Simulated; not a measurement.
# Ba2O6MnW, r2SCAN: a self-consistent calculation at fixed positions

Program: an electronic-structure code (development build), plane waves with its own PAW datasets. The cell is strained, with displaced atoms. It was generated, and needn't be a real material.

## Input

Lengths are in Å, energies in eV and positions fractional. Keys for the starting density, mixing and convergence are left out.

```yaml
crystal:
  lattice:
    - [0.07627, 4.069258, 4.080318]
    - [4.193027, -0.002717, 4.159305]
    - [4.122946, 4.078163, 0.067365]
  atoms:
    - { symbol: Ba, position: [0.245954, 0.24856, 0.243967] }
    - { symbol: Ba, position: [0.729157, 0.765461, 0.748741] }
    - { symbol: O, position: [0.673852, 0.296681, 0.247577] }
    - { symbol: O, position: [0.232649, 0.735081, 0.260663] }
    - { symbol: O, position: [0.263136, 0.731519, 0.749352] }
    - { symbol: O, position: [0.771051, 0.212573, 0.767396] }
    - { symbol: O, position: [0.224235, 0.254505, 0.70964] }
    - { symbol: O, position: [0.754097, 0.781065, 0.237964] }
    - { symbol: Mn, position: [0.017519, 0.034019, 0.957967] }
    - { symbol: W, position: [0.506447, 0.479245, 0.555463] }
kpoints:
  mp_grid: { grid: [4, 4, 4], shift: [0.5, 0.5, 0.0] }
magnetization:
  spin_polarized: false
scf:
  occupations: { method: fermi_dirac, width: 0.0118 }
  lower_state_search: "off"
hamiltonian:
  pseudopotentials: { kind: paw }
  xc: r2scan
basis:
  ecutwfc: 500
```

## Result

- Free energy: -29647.4025 eV per cell, -2964.7402 eV per atom (its zero depends on the PAW datasets)
- Energy extrapolated to zero smearing: -29647.4000 eV per cell
- Valence electrons: 85
- k-points at the start of the run: 32
- Spin: not polarised

Electrons near each atom are the smooth valence density's integral over a sphere (radii in Å: Ba 1.40, O 0.95, Mn 1.40, W 1.40). The spheres may overlap, only waves up to 11 Å⁻¹ are summed, and the values aren't ionic charges.

| Atom | Electrons |
|---|---|
| Ba 1 | 7.41 |
| Ba 2 | 7.40 |
| O 3 | 5.64 |
| O 4 | 5.61 |
| O 5 | 5.77 |
| O 6 | 5.79 |
| O 7 | 5.76 |
| O 8 | 5.61 |
| Mn 9 | 15.39 |
| W 10 | 12.64 |

Long-wave Fourier components of the smooth valence density, as the integral over the cell of the density times exp(-iG·r), in electrons:

| h k l | d, Å | Re | Im |
|---|---|---|---|
| 0 1 0 | 4.784 | 2.20 | -3.69 |
| 1 1 1 | 4.780 | 6.94 | 2.20 |
| 0 0 1 | 4.677 | 2.04 | 6.24 |
| 1 0 0 | 4.663 | 0.99 | -1.53 |
| 0 1 1 | 4.118 | 20.9 | 0.93 |
| 1 1 0 | 4.084 | 20.3 | -0.15 |
| 1 0 1 | 4.075 | 19.2 | 2.64 |
| 1 2 1 | 2.953 | 14.8 | -1.94 |
| 1 1 2 | 2.899 | 12.3 | 0.01 |
| 1 -1 0 | 2.894 | 15.8 | 1.52 |
| 0 1 -1 | 2.889 | 12.9 | -2.54 |
| 2 1 1 | 2.881 | 13.8 | -2.35 |
| 1 0 -1 | 2.849 | 13.5 | -1.34 |
| 1 2 2 | 2.504 | 8.79 | 3.27 |

This state isn't known to be the ground state. Spin polarisation was switched off, and a magnetic state may lie much lower.
